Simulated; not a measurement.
# O3PbTi, a composed functional: a self-consistent calculation at fixed positions

Program: an electronic-structure code (development build), plane waves with its own PAW datasets. The cell matches entry 1521255 of the Crystallography Open Database, at 1.000 times its volume per atom.

## Input

Lengths are in Å, energies in eV and positions fractional. Keys for the starting density, mixing and convergence are left out.

```yaml
crystal:
  lattice:
    - [3.9039, 0.0, 0.0]
    - [0.0, 3.9039, 0.0]
    - [0.0, 0.0, 4.1348]
  atoms:
    - { symbol: O, position: [0.5, 0.0, 0.613] }
    - { symbol: O, position: [0.0, 0.5, 0.613] }
    - { symbol: O, position: [0.5, 0.5, 0.1339] }
    - { symbol: Pb, position: [0.0, 0.0, 0.0] }
    - { symbol: Ti, position: [0.5, 0.5, 0.5281] }
kpoints:
  mp_grid: { grid: [3, 3, 3], shift: [0, 0, 0] }
magnetization:
  spin_polarized: false
scf:
  occupations: { method: fermi_dirac }
hamiltonian:
  pseudopotentials: { kind: paw }
  xc:
    exchange: pbe
    correlation: pbe
    exx: [{ coeff: 0.265, omega: 0.671 }, { coeff: 0.135 }]
basis:
  ecutwfc: 420
```

## Result

The hybrid ran on the mesh above. Its free energy and density were then corrected to a 5×5×4 mesh, by adding the change that a PBE run showed between the two meshes.

- Free energy: -16113.2709 eV per cell, -3222.6542 eV per atom (its zero depends on the PAW datasets)
- Valence electrons: 44
- k-points at the start of the run: 6
- Spin: not polarised

Electrons near each atom are the smooth valence density's integral over a sphere (radii in Å: O 0.95, Pb 1.40, Ti 1.40). The spheres may overlap, only waves up to 11 Å⁻¹ are summed, and the values aren't ionic charges.

| Atom | Electrons |
|---|---|
| O 1 | 5.75 |
| O 2 | 5.75 |
| O 3 | 5.84 |
| Pb 4 | 11.81 |
| Ti 5 | 12.47 |

Long-wave Fourier components of the smooth valence density, as its integral over the cell times exp(-iG·r), in electrons:

| h k l | d, Å | Re | Im |
|---|---|---|---|
| 0 0 1 | 4.135 | -3.50 | 4.42 |
| 0 1 0 | 3.904 | -4.31 | 0.00 |
| 1 0 0 | 3.904 | -4.31 | 0.00 |
| 0 1 1 | 2.839 | 10.9 | 2.04 |
| 0 1 -1 | 2.839 | 10.9 | -2.04 |
| 1 0 1 | 2.839 | 10.9 | 2.04 |
| 1 0 -1 | 2.839 | 10.9 | -2.04 |
| 1 1 0 | 2.760 | 9.18 | 0.00 |
| 1 -1 0 | 2.760 | 9.18 | 0.00 |
| 1 1 1 | 2.296 | 7.77 | -6.52 |
| 1 1 -1 | 2.296 | 7.77 | 6.52 |
| 1 -1 1 | 2.296 | 7.77 | -6.52 |
| 1 -1 -1 | 2.296 | 7.77 | 6.52 |
| 0 0 2 | 2.067 | 9.73 | -11.2 |

This state isn't known to be the ground state.
